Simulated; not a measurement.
# Na2Sc2Se4, PBE: a self-consistent calculation at fixed positions

Program: an electronic-structure code (development build), plane waves with its own PAW datasets. The cell is a slab in vacuum. It was generated, and needn't be a real material.

## Input

Lengths are in Å, energies in eV and positions fractional. Keys for the starting density, mixing and convergence are left out.

```yaml
crystal:
  lattice:
    - [7.293416, 0.0, 0.0]
    - [-1.125011, 3.759531, 0.0]
    - [0.0, 0.0, 18.928311]
  atoms:
    - { symbol: Na, position: [0.024024, 0.106943, 0.019249] }
    - { symbol: Na, position: [0.864976, 0.45512, 0.193445] }
    - { symbol: Sc, position: [0.450247, 0.764224, 0.11602] }
    - { symbol: Sc, position: [0.409041, 0.33944, 0.280072] }
    - { symbol: Se, position: [0.68421, 0.435994, 0.074588] }
    - { symbol: Se, position: [0.622332, 0.884286, 0.253273] }
    - { symbol: Se, position: [0.219297, 0.173123, 0.161932] }
    - { symbol: Se, position: [0.143733, 0.700037, 0.333323] }
kpoints:
  mp_grid: { grid: [3, 5, 1], shift: [0.5, 0.0, 0.0] }
magnetization:
  spin_polarized: false
scf:
  occupations: { method: fermi_dirac }
  lower_state_search: "off"
hamiltonian:
  pseudopotentials: { kind: paw }
  xc: pbe
basis:
  ecutwfc: 420
```

## Result

- Free energy: -29129.1221 eV per cell, -3641.1403 eV per atom (its zero depends on the PAW datasets)
- Energy extrapolated to zero smearing: -29129.0726 eV per cell
- Valence electrons: 104
- k-points at the start of the run: 8
- Spin: not polarised

Electrons near each atom are the smooth valence density's integral over a sphere (radii in Å: Na 1.40, Sc 1.40, Se 1.40). The spheres may overlap, only waves up to 11 Å⁻¹ are summed, and the values aren't ionic charges.

| Atom | Electrons |
|---|---|
| Na 1 | 8.15 |
| Na 2 | 8.37 |
| Sc 3 | 9.50 |
| Sc 4 | 9.62 |
| Se 5 | 15.09 |
| Se 6 | 15.24 |
| Se 7 | 15.13 |
| Se 8 | 14.83 |

Long-wave Fourier components of the smooth valence density, as its integral over the cell times exp(-iG·r), in electrons:

| h k l | d, Å | Re | Im |
|---|---|---|---|
| 0 0 1 | 18.928 | 32.0 | -77.4 |
| 0 0 2 | 9.464 | -27.3 | -26.2 |
| 1 0 0 | 6.987 | -8.14 | -5.41 |
| 1 0 1 | 6.555 | -11.0 | 20.4 |
| 1 0 -1 | 6.555 | 3.69 | -0.61 |
| 0 0 3 | 6.309 | 3.33 | 0.05 |
| 1 0 2 | 5.621 | 20.8 | 18.2 |
| 1 0 -2 | 5.621 | 0.75 | -1.49 |
| 0 0 4 | 4.732 | 0.44 | -18.6 |
| 1 0 3 | 4.683 | 8.03 | -6.16 |
| 1 0 -3 | 4.683 | 7.57 | 2.67 |
| 1 0 4 | 3.918 | 0.32 | 24.9 |
| 1 0 -4 | 3.918 | -7.39 | 8.90 |
| 1 -1 0 | 3.796 | 3.44 | -4.53 |

This state isn't known to be the ground state.
